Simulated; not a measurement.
# Al2O4H4, a composed functional: a self-consistent calculation at fixed positions

Program: an electronic-structure code (development build), plane waves with its own PAW datasets. The cell matches entry 9017379 of the Crystallography Open Database, at 1.019 times its volume per atom.

## Input

Lengths are in Å, energies in eV and positions fractional. Keys for the starting density, mixing and convergence are left out.

```yaml
crystal:
  lattice:
    - [2.893756, 0.0, 0.0]
    - [1.446878, -6.157785, 0.0]
    - [0.0, 0.0, -3.731899]
  atoms:
    - { symbol: Al, position: [0.6828, 0.6344, 0.75] }
    - { symbol: Al, position: [0.3172, 0.3656, 0.25] }
    - { symbol: O, position: [0.2902, 0.4196, 0.75] }
    - { symbol: O, position: [0.7098, 0.5804, 0.25] }
    - { symbol: O, position: [0.082, 0.836, 0.75] }
    - { symbol: O, position: [0.918, 0.164, 0.25] }
    - { symbol: H, position: [0.0186, 0.9628, 0.6076] }
    - { symbol: H, position: [0.9814, 0.0372, 0.1076] }
    - { symbol: H, position: [0.9814, 0.0372, 0.3924] }
    - { symbol: H, position: [0.0186, 0.9628, 0.8924] }
kpoints:
  mp_grid: { grid: [4, 2, 3], shift: [0, 0, 0] }
magnetization:
  spin_polarized: false
scf:
  occupations: { method: fermi_dirac }
hamiltonian:
  pseudopotentials: { kind: paw }
  xc: { exchange: pbe, correlation: pbe, exx: { coeff: 0.36 } }
basis:
  ecutwfc: 420
```

## Result

The hybrid ran on the mesh above. Its free energy and density were then corrected to a 6×3×5 mesh, by adding the change that a PBE run showed between the two meshes.

- Free energy: -3403.9981 eV per cell, -340.3998 eV per atom (its zero depends on the PAW datasets)
- Valence electrons: 34
- k-points at the start of the run: 12
- Spin: not polarised

Electrons near each atom are the smooth valence density's integral over a sphere (radii in Å: Al 1.40, O 0.95, H 0.66). The spheres may overlap, only waves up to 11 Å⁻¹ are summed, and the values aren't ionic charges.

| Atom | Electrons |
|---|---|
| Al 1 | 3.72 |
| Al 2 | 3.72 |
| O 3 | 5.93 |
| O 4 | 5.93 |
| O 5 | 6.26 |
| O 6 | 6.26 |
| H 7 | 1.29 |
| H 8 | 1.29 |
| H 9 | 1.29 |
| H 10 | 1.29 |

Long-wave Fourier components of the smooth valence density, as its integral over the cell times exp(-iG·r), in electrons:

| h k l | d, Å | Re | Im |
|---|---|---|---|
| 0 1 0 | 6.158 | -3.32 | 0.00 |
| 0 1 1 | 3.192 | -4.41 | 0.00 |
| 0 1 -1 | 3.192 | 4.41 | 0.00 |
| 0 2 0 | 3.079 | 2.76 | 0.00 |
| 1 0 0 | 2.817 | 7.16 | 0.00 |
| 1 1 0 | 2.817 | 7.17 | 0.00 |
| 0 2 1 | 2.375 | -13.3 | 0.00 |
| 0 2 -1 | 2.375 | 13.3 | 0.00 |
| 1 2 0 | 2.365 | 7.17 | 0.00 |
| 1 -1 0 | 2.365 | 7.17 | 0.00 |
| 1 0 1 | 2.248 | 10.6 | 0.00 |
| 1 0 -1 | 2.248 | -10.6 | 0.00 |
| 1 1 1 | 2.248 | -10.6 | 0.00 |
| 1 1 -1 | 2.248 | 10.6 | 0.00 |

This state isn't known to be the ground state.
